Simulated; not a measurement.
# PrSn3, LDA with spin-orbit coupling: a self-consistent calculation at fixed positions

Program: an electronic-structure code (development build), plane waves with its own PAW datasets. The cell matches entry 1537948 of the Crystallography Open Database, at 1.020 times its volume per atom.

## Input

Lengths are in Å, energies in eV and positions fractional. Keys for the starting density, mixing and convergence are left out.

```yaml
crystal:
  lattice:
    - [4.74647408, 0.0, 0.0]
    - [0.0, 4.74647408, 0.0]
    - [0.0, 0.0, 4.74647408]
  atoms:
    - { symbol: Pr, position: [0.0, 0.0, 0.0], spin: 2, spin_axis: [0.20973, 0.9021, 0.37714] }
    - { symbol: Sn, position: [0.0, 0.5, 0.5] }
    - { symbol: Sn, position: [0.5, 0.0, 0.5] }
    - { symbol: Sn, position: [0.5, 0.5, 0.0] }
kpoints:
  mp_grid: { grid: [4, 4, 4], shift: [0.5, 0.5, 0.5] }
magnetization:
  noncollinear: true
  spin_orbit: true
scf:
  occupations: { method: fermi_dirac }
hamiltonian:
  pseudopotentials: { kind: paw_fr }
  xc: lda
basis:
  ecutwfc: 420
```

## Result

- Free energy: -24405.5620 eV per cell, -6101.3905 eV per atom (its zero depends on the PAW datasets)
- Energy extrapolated to zero smearing: -24405.4079 eV per cell
- Valence electrons: 55
- k-points at the start of the run: 32
- Spin: spinor wavefunctions
- Total spin moment of the cell: about (0.5, 2.0, 0.8) μB

Electrons near each atom are the smooth valence density's integral over a sphere (radii in Å: Pr 1.40, Sn 1.40). The spheres may overlap, only waves up to 11 Å⁻¹ are summed, and the values aren't ionic charges. The spin moments are the program's own, under a smooth weight round each atom that overlaps its neighbours', so an atom can show some of a neighbour's spin and they needn't add up to the total.

| Atom | Electrons | Spin moment (x, y, z), μB |
|---|---|---|
| Pr 1 | 10.47 | 0.38, 1.69, 0.70 |
| Sn 2 | 12.25 | 0.00, 0.01, 0.00 |
| Sn 3 | 12.25 | 0.00, 0.01, 0.00 |
| Sn 4 | 12.25 | 0.00, 0.01, 0.00 |

Long-wave Fourier components of the smooth valence density, as its integral over the cell times exp(-iG·r), in electrons:

| h k l | d, Å | Re | Im |
|---|---|---|---|
| 0 0 1 | 4.747 | -1.99 | 0.00 |
| 0 1 0 | 4.747 | -1.99 | 0.00 |
| 1 0 0 | 4.747 | -1.99 | 0.00 |
| 0 1 1 | 3.356 | -2.50 | 0.00 |
| 0 1 -1 | 3.356 | -2.50 | 0.00 |
| 1 0 1 | 3.356 | -2.50 | 0.00 |
| 1 0 -1 | 3.356 | -2.50 | 0.00 |
| 1 1 0 | 3.356 | -2.50 | 0.00 |
| 1 -1 0 | 3.356 | -2.50 | 0.00 |
| 1 1 1 | 2.740 | 27.3 | 0.00 |
| 1 1 -1 | 2.740 | 27.3 | 0.00 |
| 1 -1 1 | 2.740 | 27.3 | 0.00 |
| 1 -1 -1 | 2.740 | 27.3 | 0.00 |
| 0 0 2 | 2.373 | 23.0 | 0.00 |

This state isn't known to be the ground state. An open f shell has many self-consistent states, and a run often ends in a higher one.
